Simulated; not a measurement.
# Ga2Sr2As4K4, PBE: a self-consistent calculation at fixed positions

Program: an electronic-structure code (development build), plane waves with its own PAW datasets. The cell is disordered. It was generated, and needn't be a real material.

## Input

Lengths are in Å, energies in eV and positions fractional. Keys for the starting density, mixing and convergence are left out.

```yaml
crystal:
  lattice:
    - [5.866352, 0.364946, 0.556148]
    - [-1.827248, 7.173682, -1.266023]
    - [-0.230095, 2.425778, 8.421207]
  atoms:
    - { symbol: Ga, position: [0.77516, 0.192709, 0.863884] }
    - { symbol: Ga, position: [0.058296, 0.316982, 0.090386] }
    - { symbol: Sr, position: [0.282932, 0.5606, 0.321366] }
    - { symbol: Sr, position: [0.318016, 0.974121, 0.055468] }
    - { symbol: As, position: [0.636012, 0.871227, 0.75225] }
    - { symbol: As, position: [0.962981, 0.511763, 0.699684] }
    - { symbol: As, position: [0.942324, 0.138677, 0.58881] }
    - { symbol: As, position: [0.088179, 0.839649, 0.777731] }
    - { symbol: K, position: [0.700988, 0.563491, 0.004876] }
    - { symbol: K, position: [0.618474, 0.208644, 0.335233] }
    - { symbol: K, position: [0.407457, 0.356329, 0.689208] }
    - { symbol: K, position: [0.823899, 0.771546, 0.438337] }
kpoints:
  mp_grid: { grid: [3, 3, 2], shift: [0.5, 0.0, 0.5] }
magnetization:
  spin_polarized: false
scf:
  occupations: { method: fermi_dirac }
  lower_state_search: "off"
hamiltonian:
  pseudopotentials: { kind: paw }
  xc: pbe
basis:
  ecutwfc: 420
```

## Result

- Free energy: -40229.2839 eV per cell, -3352.4403 eV per atom (its zero depends on the PAW datasets)
- Energy extrapolated to zero smearing: -40229.1515 eV per cell
- Valence electrons: 142
- k-points at the start of the run: 9
- Spin: not polarised

Electrons near each atom are the smooth valence density's integral over a sphere (radii in Å: Ga 1.40, Sr 1.40, As 1.40, K 1.40). The spheres may overlap, only waves up to 11 Å⁻¹ are summed, and the values aren't ionic charges.

| Atom | Electrons |
|---|---|
| Ga 1 | 11.95 |
| Ga 2 | 11.79 |
| Sr 3 | 8.05 |
| Sr 4 | 8.06 |
| As 5 | 13.92 |
| As 6 | 13.98 |
| As 7 | 13.94 |
| As 8 | 13.86 |
| K 9 | 7.94 |
| K 10 | 7.89 |
| K 11 | 7.91 |
| K 12 | 7.90 |

Long-wave Fourier components of the smooth valence density, as its integral over the cell times exp(-iG·r), in electrons:

| h k l | d, Å | Re | Im |
|---|---|---|---|
| 0 0 1 | 8.666 | 2.63 | 38.2 |
| 0 1 0 | 7.300 | 2.81 | -8.63 |
| 0 1 1 | 5.972 | -8.64 | 7.69 |
| 1 0 0 | 5.754 | 25.5 | 18.2 |
| 0 1 -1 | 5.261 | 8.56 | -15.0 |
| 1 -1 0 | 5.064 | -10.5 | 12.5 |
| 1 0 1 | 5.046 | -21.8 | 11.2 |
| 1 0 -1 | 4.575 | 11.9 | -20.6 |
| 1 -1 1 | 4.380 | -9.25 | -10.6 |
| 1 -1 -1 | 4.364 | -11.2 | -2.24 |
| 0 0 2 | 4.333 | -20.7 | -6.70 |
| 1 1 0 | 4.119 | -0.45 | 0.94 |
| 0 1 2 | 3.955 | -11.8 | -5.65 |
| 1 1 1 | 3.954 | -7.02 | -18.2 |

This state isn't known to be the ground state.
